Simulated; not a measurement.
# Co2SiNb, PBE: a self-consistent calculation at fixed positions

Program: an electronic-structure code (development build), plane waves with its own PAW datasets. The cell is a known structure type with other elements put in, then strained and with its atoms displaced. It was generated, and needn't be a real material.

## Input

Lengths are in Å, energies in eV and positions fractional. Keys for the starting density, mixing and convergence are left out.

```yaml
crystal:
  lattice:
    - [0.162915, 2.817038, 2.971245]
    - [2.938277, 0.084995, 3.049164]
    - [3.05584, 3.012521, -0.032568]
  atoms:
    - { symbol: Co, position: [0.233545, 0.277848, 0.241283] }
    - { symbol: Co, position: [0.771248, 0.739003, 0.758722] }
    - { symbol: Si, position: [0.973339, 0.95834, 0.06213] }
    - { symbol: Nb, position: [0.485191, 0.495314, 0.491699] }
kpoints:
  mp_grid: { grid: [6, 5, 5], shift: [0.5, 0.0, 0.0] }
magnetization:
  spin_polarized: false
scf:
  occupations: { method: fermi_dirac }
  lower_state_search: "off"
hamiltonian:
  pseudopotentials: { kind: paw }
  xc: pbe
basis:
  ecutwfc: 420
```

## Result

- Free energy: -15441.3390 eV per cell, -3860.3348 eV per atom (its zero depends on the PAW datasets)
- Energy extrapolated to zero smearing: -15441.2632 eV per cell
- Valence electrons: 51
- k-points at the start of the run: 75
- Spin: not polarised

Electrons near each atom are the smooth valence density's integral over a sphere (radii in Å: Co 1.39, Si 1.40, Nb 1.40). The spheres may overlap, only waves up to 11 Å⁻¹ are summed, and the values aren't ionic charges.

| Atom | Electrons |
|---|---|
| Co 1 | 17.24 |
| Co 2 | 17.19 |
| Si 3 | 3.74 |
| Nb 4 | 11.71 |

Long-wave Fourier components of the smooth valence density, as its integral over the cell times exp(-iG·r), in electrons:

| h k l | d, Å | Re | Im |
|---|---|---|---|
| 0 0 1 | 3.526 | -5.01 | -1.06 |
| 1 1 1 | 3.474 | -7.60 | -1.23 |
| 0 1 0 | 3.332 | -9.47 | 0.32 |
| 1 0 0 | 3.217 | -2.88 | -0.52 |
| 1 1 0 | 3.025 | -17.6 | 3.11 |
| 0 1 1 | 2.905 | -17.3 | 1.74 |
| 1 0 1 | 2.861 | -17.1 | 1.09 |
| 1 1 2 | 2.145 | 24.4 | -0.50 |
| 0 1 -1 | 2.120 | 23.9 | -1.08 |
| 1 2 1 | 2.114 | 24.0 | -1.57 |
| 1 0 -1 | 2.076 | 23.6 | -0.10 |
| 2 1 1 | 2.039 | 22.8 | -0.60 |
| 1 -1 0 | 1.946 | 21.5 | 0.90 |
| 1 1 -1 | 1.836 | -4.18 | -0.20 |

This state isn't known to be the ground state.
